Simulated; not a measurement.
# NEr, r2SCAN: a self-consistent calculation at fixed positions

Program: an electronic-structure code (development build), plane waves with its own PAW datasets. The cell is strained, with displaced atoms. It was generated, and needn't be a real material.

## Input

Lengths are in Å, energies in eV and positions fractional. Keys for the starting density, mixing and convergence are left out.

```yaml
crystal:
  lattice:
    - [0.002478, 2.431117, 2.418625]
    - [2.421358, 0.003999, 2.417104]
    - [2.424687, 2.432925, 0.00067]
  atoms:
    - { symbol: "N", position: [0.518842, 0.467719, 0.50758] }
    - { symbol: Er, position: [0.997053, 0.97902, 0.993094] }
kpoints:
  mp_grid: { grid: [6, 6, 6], shift: [0.5, 0.5, 0.5] }
magnetization:
  spin_polarized: false
scf:
  occupations: { method: fermi_dirac }
  lower_state_search: standard
hamiltonian:
  pseudopotentials: { kind: paw }
  xc: r2scan
basis:
  ecutwfc: 500
```

## Result

- Free energy: -12484.6633 eV per cell, -6242.3317 eV per atom (its zero depends on the PAW datasets)
- Energy extrapolated to zero smearing: -12484.4976 eV per cell
- Valence electrons: 27
- k-points at the start of the run: 108
- Spin: not polarised

Electrons near each atom are the smooth valence density's integral over a sphere (radii in Å: N 1.02, Er 1.40). The spheres may overlap, only waves up to 11 Å⁻¹ are summed, and the values aren't ionic charges.

| Atom | Electrons |
|---|---|
| N 1 | 4.85 |
| Er 2 | 20.10 |

Long-wave Fourier components of the smooth valence density, as the integral over the cell of the density times exp(-iG·r), in electrons:

| h k l | d, Å | Re | Im |
|---|---|---|---|
| 1 1 1 | 2.801 | 10.3 | 2.55 |
| 0 0 1 | 2.800 | 10.5 | 0.76 |
| 1 0 0 | 2.797 | 10.5 | 0.65 |
| 0 1 0 | 2.795 | 10.5 | 1.15 |
| 1 0 1 | 2.430 | 15.2 | 0.28 |
| 0 1 1 | 2.422 | 14.9 | 2.59 |
| 1 1 0 | 2.417 | 15.0 | 2.08 |
| 1 1 2 | 1.717 | 9.51 | 1.93 |
| 2 1 1 | 1.715 | 9.52 | 1.62 |
| 1 -1 0 | 1.713 | 9.58 | -1.39 |
| 0 1 -1 | 1.713 | 9.62 | 1.09 |
| 1 0 -1 | 1.711 | 9.67 | -0.31 |
| 1 2 1 | 1.711 | 9.19 | 2.97 |
| 2 1 2 | 1.466 | 5.25 | 1.73 |

This state isn't known to be the ground state. Spin polarisation was switched off, and a magnetic state may lie much lower.
